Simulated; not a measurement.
# K6As4Te2, r2SCAN: a self-consistent calculation at fixed positions

Program: an electronic-structure code (development build), plane waves with its own PAW datasets. The cell is a known structure type with other elements put in, then strained and with its atoms displaced. It was generated, and needn't be a real material.

## Input

Lengths are in Å, energies in eV and positions fractional. Keys for the starting density, mixing and convergence are left out.

```yaml
crystal:
  lattice:
    - [-0.085319, 0.092575, 7.293735]
    - [6.96117, 0.244277, -0.085168]
    - [3.799021, 8.052658, -3.585124]
  atoms:
    - { symbol: K, position: [0.251464, 0.006489, 0.021362] }
    - { symbol: K, position: [0.760225, 0.997981, 0.981673] }
    - { symbol: As, position: [0.617531, 0.639768, 0.218455] }
    - { symbol: As, position: [0.392476, 0.38064, 0.798683] }
    - { symbol: As, position: [0.896883, 0.826495, 0.779359] }
    - { symbol: As, position: [0.096022, 0.190739, 0.20624] }
    - { symbol: Te, position: [0.73523, 0.467514, 0.015885] }
    - { symbol: Te, position: [0.261812, 0.485187, 0.019013] }
    - { symbol: K, position: [0.828792, 0.42572, 0.645196] }
    - { symbol: K, position: [0.162613, 0.602832, 0.337475] }
    - { symbol: K, position: [0.672882, 0.039469, 0.377072] }
    - { symbol: K, position: [0.339374, 0.902758, 0.660611] }
kpoints:
  mp_grid: { grid: [3, 3, 3], shift: [0.5, 0.5, 0.5] }
magnetization:
  spin_polarized: false
scf:
  occupations: { method: fermi_dirac }
  lower_state_search: "off"
hamiltonian:
  pseudopotentials: { kind: paw }
  xc: r2scan
basis:
  ecutwfc: 500
```

## Result

- Free energy: -42705.4860 eV per cell, -3558.7905 eV per atom (its zero depends on the PAW datasets)
- Energy extrapolated to zero smearing: -42705.3504 eV per cell
- Valence electrons: 146
- k-points at the start of the run: 14
- Spin: not polarised

Electrons near each atom are the smooth valence density's integral over a sphere (radii in Å: K 1.40, As 1.40, Te 1.40). The spheres may overlap, only waves up to 11 Å⁻¹ are summed, and the values aren't ionic charges.

| Atom | Electrons |
|---|---|
| K 1 | 7.93 |
| K 2 | 7.93 |
| As 3 | 13.89 |
| As 4 | 13.92 |
| As 5 | 13.88 |
| As 6 | 13.99 |
| Te 7 | 13.98 |
| Te 8 | 13.99 |
| K 9 | 7.82 |
| K 10 | 7.81 |
| K 11 | 7.83 |
| K 12 | 7.82 |

Long-wave Fourier components of the smooth valence density, as its integral over the cell times exp(-iG·r), in electrons:

| h k l | d, Å | Re | Im |
|---|---|---|---|
| 0 0 1 | 7.960 | 39.4 | -2.70 |
| 1 0 0 | 6.697 | -0.60 | 1.75 |
| 1 0 -1 | 6.561 | -0.50 | -2.03 |
| 0 1 1 | 6.537 | -19.7 | -4.25 |
| 0 1 0 | 6.210 | -18.9 | -0.02 |
| 1 -1 -1 | 5.094 | 1.70 | -0.02 |
| 1 1 0 | 4.967 | -1.07 | 0.42 |
| 0 1 2 | 4.367 | -6.79 | -3.74 |
| 1 -1 -2 | 4.355 | -23.7 | -2.62 |
| 1 1 1 | 4.350 | -24.8 | 3.65 |
| 1 0 1 | 4.347 | -2.41 | -4.23 |
| 1 0 -2 | 4.236 | -1.39 | 4.38 |
| 1 -1 0 | 4.229 | 25.3 | 3.20 |
| 1 1 -1 | 4.090 | 30.5 | -2.99 |

This state isn't known to be the ground state.
